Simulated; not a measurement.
# Ir4Ge2O8, PBE: a self-consistent calculation at fixed positions

Program: an electronic-structure code (development build), plane waves with its own PAW datasets. The cell is a known structure type with other elements put in, then strained and with its atoms displaced. It was generated, and needn't be a real material.

## Input

Lengths are in Å, energies in eV and positions fractional. Keys for the starting density, mixing and convergence are left out.

```yaml
crystal:
  lattice:
    - [5.292526, -0.012059, 0.001588]
    - [-0.021254, 9.332837, -0.002162]
    - [0.000892, -0.000689, 2.984798]
  atoms:
    - { symbol: Ir, position: [0.054337, 0.32511, 0.521455] }
    - { symbol: Ir, position: [0.931622, 0.672093, 0.5505] }
    - { symbol: Ir, position: [0.57646, 0.195112, 0.462721] }
    - { symbol: Ir, position: [0.41783, 0.826945, 0.50786] }
    - { symbol: Ge, position: [0.997842, 0.994854, 0.981809] }
    - { symbol: Ge, position: [0.491223, 0.507072, 0.963944] }
    - { symbol: O, position: [0.233672, 0.052082, 0.518592] }
    - { symbol: O, position: [0.781849, 0.960589, 0.478985] }
    - { symbol: O, position: [0.746665, 0.471429, 0.459787] }
    - { symbol: O, position: [0.247007, 0.529638, 0.521111] }
    - { symbol: O, position: [0.383515, 0.314657, 0.950681] }
    - { symbol: O, position: [0.653949, 0.679458, 0.976576] }
    - { symbol: O, position: [0.863715, 0.18179, 0.970343] }
    - { symbol: O, position: [0.091654, 0.822918, 0.040991] }
kpoints:
  mp_grid: { grid: [4, 2, 6], shift: [0.0, 0.0, 0.0] }
magnetization:
  spin_polarized: false
scf:
  occupations: { method: fermi_dirac }
  lower_state_search: "off"
hamiltonian:
  pseudopotentials: { kind: paw }
  xc: pbe
basis:
  ecutwfc: 420
```

## Result

- Free energy: -60849.4845 eV per cell, -4346.3917 eV per atom (its zero depends on the PAW datasets)
- Energy extrapolated to zero smearing: -60849.2724 eV per cell
- Valence electrons: 144
- k-points at the start of the run: 28
- Spin: not polarised

Electrons near each atom are the smooth valence density's integral over a sphere (radii in Å: Ir 1.40, Ge 1.40, O 0.95). The spheres may overlap, only waves up to 11 Å⁻¹ are summed, and the values aren't ionic charges.

| Atom | Electrons |
|---|---|
| Ir 1 | 15.90 |
| Ir 2 | 16.12 |
| Ir 3 | 15.96 |
| Ir 4 | 15.72 |
| Ge 5 | 14.77 |
| Ge 6 | 14.17 |
| O 7 | 5.65 |
| O 8 | 5.72 |
| O 9 | 5.69 |
| O 10 | 5.72 |
| O 11 | 5.73 |
| O 12 | 5.76 |
| O 13 | 5.73 |
| O 14 | 5.82 |

Long-wave Fourier components of the smooth valence density, as its integral over the cell times exp(-iG·r), in electrons:

| h k l | d, Å | Re | Im |
|---|---|---|---|
| 0 1 0 | 9.333 | -1.98 | -0.56 |
| 1 0 0 | 5.293 | 3.94 | 2.11 |
| 0 2 0 | 4.666 | -5.03 | 1.21 |
| 1 -1 0 | 4.613 | 9.07 | -2.83 |
| 1 1 0 | 4.595 | 10.7 | 1.18 |
| 1 -2 0 | 3.508 | -14.1 | -2.71 |
| 1 2 0 | 3.492 | 18.5 | -1.95 |
| 0 3 0 | 3.111 | -0.49 | 6.97 |
| 0 0 1 | 2.985 | -20.1 | 6.87 |
| 0 1 -1 | 2.843 | 3.06 | 5.72 |
| 0 1 1 | 2.843 | -0.44 | -2.34 |
| 1 -3 0 | 2.687 | 41.4 | 5.81 |
| 1 3 0 | 2.677 | 34.9 | -0.22 |
| 2 0 0 | 2.646 | 24.1 | 3.68 |

This state isn't known to be the ground state.
